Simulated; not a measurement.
# DyBe3, PBE: a self-consistent calculation at fixed positions

Program: an electronic-structure code (development build), plane waves with its own PAW datasets. The cell is a known structure type with other elements put in, then strained and with its atoms displaced. It was generated, and needn't be a real material.

## Input

Lengths are in Å, energies in eV and positions fractional. Keys for the starting density, mixing and convergence are left out.

```yaml
crystal:
  lattice:
    - [3.616366, 0.018768, -0.037055]
    - [0.018768, 3.621871, -0.054644]
    - [-0.037055, -0.054644, 3.660158]
  atoms:
    - { symbol: Dy, position: [0.991214, 0.009853, 0.018544] }
    - { symbol: Be, position: [0.008725, 0.522786, 0.500524] }
    - { symbol: Be, position: [0.499985, 0.996963, 0.502798] }
    - { symbol: Be, position: [0.485265, 0.499311, 0.988106] }
kpoints:
  mp_grid: { grid: [5, 5, 5], shift: [0.5, 0.0, 0.5] }
magnetization:
  spin_polarized: false
scf:
  occupations: { method: fermi_dirac }
  lower_state_search: "off"
hamiltonian:
  pseudopotentials: { kind: paw }
  xc: pbe
basis:
  ecutwfc: 420
```

## Result

- Free energy: -10876.9693 eV per cell, -2719.2423 eV per atom (its zero depends on the PAW datasets)
- Energy extrapolated to zero smearing: -10876.6433 eV per cell
- Valence electrons: 26
- k-points at the start of the run: 63
- Spin: not polarised

Electrons near each atom are the smooth valence density's integral over a sphere (radii in Å: Dy 1.40, Be 1.31). The spheres may overlap, only waves up to 11 Å⁻¹ are summed, and the values aren't ionic charges.

| Atom | Electrons |
|---|---|
| Dy 1 | 18.41 |
| Be 2 | 2.00 |
| Be 3 | 2.00 |
| Be 4 | 2.00 |

Long-wave Fourier components of the smooth valence density, as its integral over the cell times exp(-iG·r), in electrons:

| h k l | d, Å | Re | Im |
|---|---|---|---|
| 0 0 1 | 3.658 | 13.4 | -1.58 |
| 0 1 0 | 3.620 | 13.4 | -0.73 |
| 1 0 0 | 3.616 | 13.4 | 0.64 |
| 0 1 -1 | 2.613 | 10.9 | 0.56 |
| 1 0 -1 | 2.598 | 10.7 | 1.92 |
| 1 1 0 | 2.571 | 10.8 | 0.04 |
| 1 0 1 | 2.546 | 10.7 | -0.72 |
| 1 -1 0 | 2.546 | 10.6 | 1.29 |
| 0 1 1 | 2.536 | 10.5 | -2.03 |
| 1 1 -1 | 2.140 | 9.41 | 1.00 |
| 1 -1 1 | 2.096 | 9.19 | 0.03 |
| 1 -1 -1 | 2.083 | 8.87 | 2.11 |
| 1 1 1 | 2.069 | 8.96 | -1.10 |
| 0 0 2 | 1.829 | 7.35 | -1.79 |

This state isn't known to be the ground state.
